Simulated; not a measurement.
# IrNi2Si2, r2SCANh: a self-consistent calculation at fixed positions

Program: an electronic-structure code (development build), plane waves with its own PAW datasets. The cell is a known structure type with other elements put in, at an estimated volume. It was generated, and needn't be a real material.

## Input

Lengths are in Å, energies in eV and positions fractional. Keys for the starting density, mixing and convergence are left out.

```yaml
crystal:
  lattice:
    - [0.0, 3.636488, 0.0]
    - [3.636488, 0.0, 0.0]
    - [1.818244, 1.818244, -4.643366]
  atoms:
    - { symbol: Ir, position: [0.0, 0.0, 0.0] }
    - { symbol: Ni, position: [0.75, 0.25, 0.5] }
    - { symbol: Ni, position: [0.25, 0.75, 0.5] }
    - { symbol: Si, position: [0.375, 0.375, 0.25] }
    - { symbol: Si, position: [0.625, 0.625, 0.75] }
kpoints:
  mp_grid: { grid: [3, 3, 2], shift: [0, 0, 0] }
magnetization:
  spin_polarized: false
scf:
  occupations: { method: methfessel_paxton, width: 0.094 }
hamiltonian:
  pseudopotentials: { kind: paw }
  xc: r2scanh
basis:
  ecutwfc: 500
```

## Result

The hybrid ran on the mesh above. Its free energy and density were then corrected to a 5×5×4 mesh, by adding the change that an r2SCAN run showed between the two meshes.

- Free energy: -24913.6069 eV per cell, -4982.7214 eV per atom (its zero depends on the PAW datasets)
- Valence electrons: 61
- k-points at the start of the run: 8
- Spin: not polarised

Electrons near each atom are the smooth valence density's integral over a sphere (radii in Å: Ir 1.40, Ni 1.38, Si 1.40). The spheres may overlap, only waves up to 11 Å⁻¹ are summed, and the values aren't ionic charges.

| Atom | Electrons |
|---|---|
| Ir 1 | 15.81 |
| Ni 2 | 18.55 |
| Ni 3 | 18.55 |
| Si 4 | 4.29 |
| Si 5 | 4.29 |

Long-wave Fourier components of the smooth valence density, as its integral over the cell times exp(-iG·r), in electrons:

| h k l | d, Å | Re | Im |
|---|---|---|---|
| 0 0 1 | 4.643 | -18.3 | 0.00 |
| 0 1 0 | 3.386 | 9.08 | 0.00 |
| 0 1 1 | 3.386 | 9.08 | 0.00 |
| 1 0 0 | 3.386 | 9.08 | 0.00 |
| 1 0 1 | 3.386 | 9.08 | 0.00 |
| 1 1 1 | 2.571 | -15.6 | 0.00 |
| 1 -1 0 | 2.571 | -15.6 | 0.00 |
| 0 1 2 | 2.357 | 8.02 | 0.00 |
| 0 1 -1 | 2.357 | 8.03 | 0.00 |
| 1 0 2 | 2.357 | 8.02 | 0.00 |
| 1 0 -1 | 2.357 | 8.03 | 0.00 |
| 0 0 2 | 2.322 | 30.3 | 0.00 |
| 1 1 0 | 2.249 | 29.9 | 0.00 |
| 1 1 2 | 2.249 | 29.9 | 0.00 |

This state isn't known to be the ground state.
